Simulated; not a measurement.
# Bi2Ru2O8, a composed functional: a self-consistent calculation at fixed positions

Program: an electronic-structure code (development build), plane waves with its own PAW datasets. The cell is a known structure type with other elements put in, at an estimated volume. It was generated, and needn't be a real material.

## Input

Lengths are in Å, energies in eV and positions fractional. Keys for the starting density, mixing and convergence are left out.

```yaml
crystal:
  lattice:
    - [3.9178641, 0.0, 0.0]
    - [1.95893205, -7.51836988, 0.0]
    - [0.0, 0.0, -5.62522611]
  atoms:
    - { symbol: Bi, position: [0.3183, 0.3634, 0.75] }
    - { symbol: Bi, position: [0.6817, 0.6366, 0.25] }
    - { symbol: Ru, position: [0.0819, 0.8362, 0.75] }
    - { symbol: Ru, position: [0.9181, 0.1638, 0.25] }
    - { symbol: O, position: [0.0, 0.0, 0.0] }
    - { symbol: O, position: [0.0, 0.0, 0.5] }
    - { symbol: O, position: [0.6105, 0.779, 0.75] }
    - { symbol: O, position: [0.3895, 0.221, 0.25] }
    - { symbol: O, position: [0.1763, 0.6474, 0.513] }
    - { symbol: O, position: [0.8237, 0.3526, 0.013] }
    - { symbol: O, position: [0.8237, 0.3526, 0.487] }
    - { symbol: O, position: [0.1763, 0.6474, 0.987] }
kpoints:
  mp_grid: { grid: [5, 3, 3], shift: [0.0, 0.0, 0.0] }
magnetization:
  spin_polarized: false
scf:
  occupations: { method: fermi_dirac }
  lower_state_search: "off"
hamiltonian:
  pseudopotentials: { kind: paw }
  xc: { exchange: r2scan, correlation: pbesol }
basis:
  ecutwfc: 500
```

## Result

- Free energy: -41199.7003 eV per cell, -3433.3084 eV per atom (its zero depends on the PAW datasets)
- Energy extrapolated to zero smearing: -41199.6289 eV per cell
- Valence electrons: 110
- k-points at the start of the run: 16
- Spin: not polarised

Electrons near each atom are the smooth valence density's integral over a sphere (radii in Å: Bi 1.40, Ru 1.40, O 0.95). The spheres may overlap, only waves up to 11 Å⁻¹ are summed, and the values aren't ionic charges.

| Atom | Electrons |
|---|---|
| Bi 1 | 12.39 |
| Bi 2 | 12.39 |
| Ru 3 | 15.94 |
| Ru 4 | 15.94 |
| O 5 | 5.74 |
| O 6 | 5.74 |
| O 7 | 5.66 |
| O 8 | 5.66 |
| O 9 | 5.70 |
| O 10 | 5.70 |
| O 11 | 5.70 |
| O 12 | 5.70 |

Long-wave Fourier components of the smooth valence density, as its integral over the cell times exp(-iG·r), in electrons:

| h k l | d, Å | Re | Im |
|---|---|---|---|
| 0 1 0 | 7.518 | -2.56 | 0.00 |
| 0 1 1 | 4.504 | -16.8 | 0.00 |
| 0 1 -1 | 4.504 | 16.8 | 0.00 |
| 1 0 0 | 3.791 | 22.7 | 0.00 |
| 1 1 0 | 3.791 | 22.7 | 0.00 |
| 0 2 0 | 3.759 | -18.2 | 0.00 |
| 1 0 1 | 3.144 | 19.8 | 0.00 |
| 1 0 -1 | 3.144 | -19.8 | 0.00 |
| 1 1 1 | 3.144 | -19.8 | 0.00 |
| 1 1 -1 | 3.144 | 19.8 | 0.00 |
| 0 2 1 | 3.126 | -35.1 | 0.00 |
| 0 2 -1 | 3.126 | 35.1 | 0.00 |
| 1 2 0 | 3.087 | 11.5 | 0.00 |
| 1 -1 0 | 3.087 | 11.5 | 0.00 |

This state isn't known to be the ground state.
